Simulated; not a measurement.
# BiKTe2, PBE: a self-consistent calculation at fixed positions

Program: an electronic-structure code (development build), plane waves with its own PAW datasets. The cell is a known structure type with other elements put in, at an estimated volume. It was generated, and needn't be a real material.

## Input

Lengths are in Å, energies in eV and positions fractional. Keys for the starting density, mixing and convergence are left out.

```yaml
crystal:
  lattice:
    - [2.209931, 3.827707, 0.0]
    - [-2.209931, 3.827707, 0.0]
    - [0.0, -2.551804, 7.882562]
  atoms:
    - { symbol: Bi, position: [0.0, 0.0, 0.0] }
    - { symbol: K, position: [0.5, 0.5, 0.5] }
    - { symbol: Te, position: [0.73773, 0.73773, 0.21319] }
    - { symbol: Te, position: [0.26227, 0.26227, 0.78681] }
kpoints:
  mp_grid: { grid: [5, 5, 3], shift: [0.5, 0.5, 0.5] }
magnetization:
  spin_polarized: false
scf:
  occupations: { method: cold, width: 0.0794 }
  lower_state_search: "off"
hamiltonian:
  pseudopotentials: { kind: paw }
  xc: pbe
basis:
  ecutwfc: 420
```

## Result

- Free energy: -27896.4838 eV per cell, -6974.1210 eV per atom (its zero depends on the PAW datasets)
- Energy extrapolated to zero smearing: -27896.4838 eV per cell
- Valence electrons: 56
- k-points at the start of the run: 24
- Spin: not polarised

Electrons near each atom are the smooth valence density's integral over a sphere (radii in Å: Bi 1.40, K 1.40, Te 1.40). The spheres may overlap, only waves up to 11 Å⁻¹ are summed, and the values aren't ionic charges.

| Atom | Electrons |
|---|---|
| Bi 1 | 12.72 |
| K 2 | 7.87 |
| Te 3 | 14.18 |
| Te 4 | 14.18 |

Long-wave Fourier components of the smooth valence density, as the integral over the cell of the density times exp(-iG·r), in electrons:

| h k l | d, Å | Re | Im |
|---|---|---|---|
| 0 0 1 | 7.883 | 12.1 | 0.00 |
| 0 0 2 | 3.941 | -4.56 | 0.00 |
| 1 0 0 | 3.779 | 1.91 | 0.00 |
| 0 1 0 | 3.779 | 1.91 | 0.00 |
| 1 1 -1 | 3.779 | 1.91 | 0.00 |
| 1 0 -1 | 3.642 | -6.41 | 0.00 |
| 0 1 -1 | 3.642 | -6.41 | 0.00 |
| 1 1 0 | 3.642 | -6.41 | 0.00 |
| 1 0 1 | 3.213 | 32.8 | 0.00 |
| 0 1 1 | 3.213 | 32.8 | 0.00 |
| 1 1 -2 | 3.213 | 32.8 | 0.00 |
| 1 0 -2 | 2.975 | -4.22 | 0.00 |
| 0 1 -2 | 2.975 | -4.22 | 0.00 |
| 1 1 1 | 2.975 | -4.21 | 0.00 |

This state isn't known to be the ground state.
